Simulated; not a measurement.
# Fe4Zr12, PBE: a self-consistent calculation at fixed positions

Program: an electronic-structure code (development build), plane waves with its own PAW datasets. The cell is a slab in vacuum. It was generated, and needn't be a real material.

## Input

Lengths are in Å, energies in eV and positions fractional. Keys for the starting density, mixing and convergence are left out.

```yaml
crystal:
  lattice:
    - [10.911971, 0.0, 0.0]
    - [-0.525517, 3.238854, 0.0]
    - [0.0, 0.0, 20.097612]
  atoms:
    - { symbol: Fe, position: [0.69609, 0.811807, 0.051347] }
    - { symbol: Fe, position: [0.393994, 0.242245, 0.294932] }
    - { symbol: Fe, position: [0.026931, 0.569984, 0.189015] }
    - { symbol: Fe, position: [0.725572, 0.95601, 0.442495] }
    - { symbol: Zr, position: [0.483906, 0.762584, 0.219861] }
    - { symbol: Zr, position: [0.203778, 0.148816, 0.454284] }
    - { symbol: Zr, position: [0.214636, 0.63317, 0.025659] }
    - { symbol: Zr, position: [0.933441, 0.983938, 0.27924] }
    - { symbol: Zr, position: [0.739782, 0.388966, 0.161998] }
    - { symbol: Zr, position: [0.442227, 0.792038, 0.419657] }
    - { symbol: Zr, position: [0.231546, 0.135688, 0.176058] }
    - { symbol: Zr, position: [0.926575, 0.574845, 0.420146] }
    - { symbol: Zr, position: [0.966662, 0.012138, 0.087126] }
    - { symbol: Zr, position: [0.670684, 0.385716, 0.322414] }
    - { symbol: Zr, position: [0.47006, 0.228455, 0.068337] }
    - { symbol: Zr, position: [0.186389, 0.711417, 0.304758] }
kpoints:
  mp_grid: { grid: [2, 6, 1], shift: [0.0, 0.0, 0.0] }
magnetization:
  spin_polarized: false
scf:
  occupations: { method: fermi_dirac }
  lower_state_search: "off"
hamiltonian:
  pseudopotentials: { kind: paw }
  xc: pbe
basis:
  ecutwfc: 420
```

## Result

- Free energy: -68117.9569 eV per cell, -4257.3723 eV per atom (its zero depends on the PAW datasets)
- Energy extrapolated to zero smearing: -68117.4950 eV per cell
- Valence electrons: 208
- k-points at the start of the run: 8
- Spin: not polarised

Electrons near each atom are the smooth valence density's integral over a sphere (radii in Å: Fe 1.40, Zr 1.40). The spheres may overlap, only waves up to 11 Å⁻¹ are summed, and the values aren't ionic charges.

| Atom | Electrons |
|---|---|
| Fe 1 | 15.29 |
| Fe 2 | 15.89 |
| Fe 3 | 15.83 |
| Fe 4 | 15.29 |
| Zr 5 | 10.18 |
| Zr 6 | 9.90 |
| Zr 7 | 9.86 |
| Zr 8 | 10.03 |
| Zr 9 | 9.90 |
| Zr 10 | 9.85 |
| Zr 11 | 10.01 |
| Zr 12 | 9.91 |
| Zr 13 | 9.94 |
| Zr 14 | 9.86 |
| Zr 15 | 9.84 |
| Zr 16 | 10.02 |

Long-wave Fourier components of the smooth valence density, as its integral over the cell times exp(-iG·r), in electrons:

| h k l | d, Å | Re | Im |
|---|---|---|---|
| 0 0 1 | 20.098 | 4.55 | -134 |
| 1 0 0 | 10.771 | -0.60 | 0.39 |
| 0 0 2 | 10.049 | -4.10 | -1.66 |
| 1 0 1 | 9.494 | -0.93 | -2.19 |
| 1 0 -1 | 9.494 | 6.22 | 0.12 |
| 1 0 2 | 7.348 | -1.97 | 4.42 |
| 1 0 -2 | 7.348 | -5.40 | 25.2 |
| 0 0 3 | 6.699 | 0.73 | -36.7 |
| 1 0 3 | 5.689 | 4.69 | -1.62 |
| 1 0 -3 | 5.689 | -41.8 | -5.21 |
| 2 0 0 | 5.386 | -8.71 | -1.23 |
| 2 0 1 | 5.202 | 10.5 | -17.8 |
| 2 0 -1 | 5.202 | 0.93 | -5.19 |
| 0 0 4 | 5.024 | 13.2 | 2.98 |

This state isn't known to be the ground state.
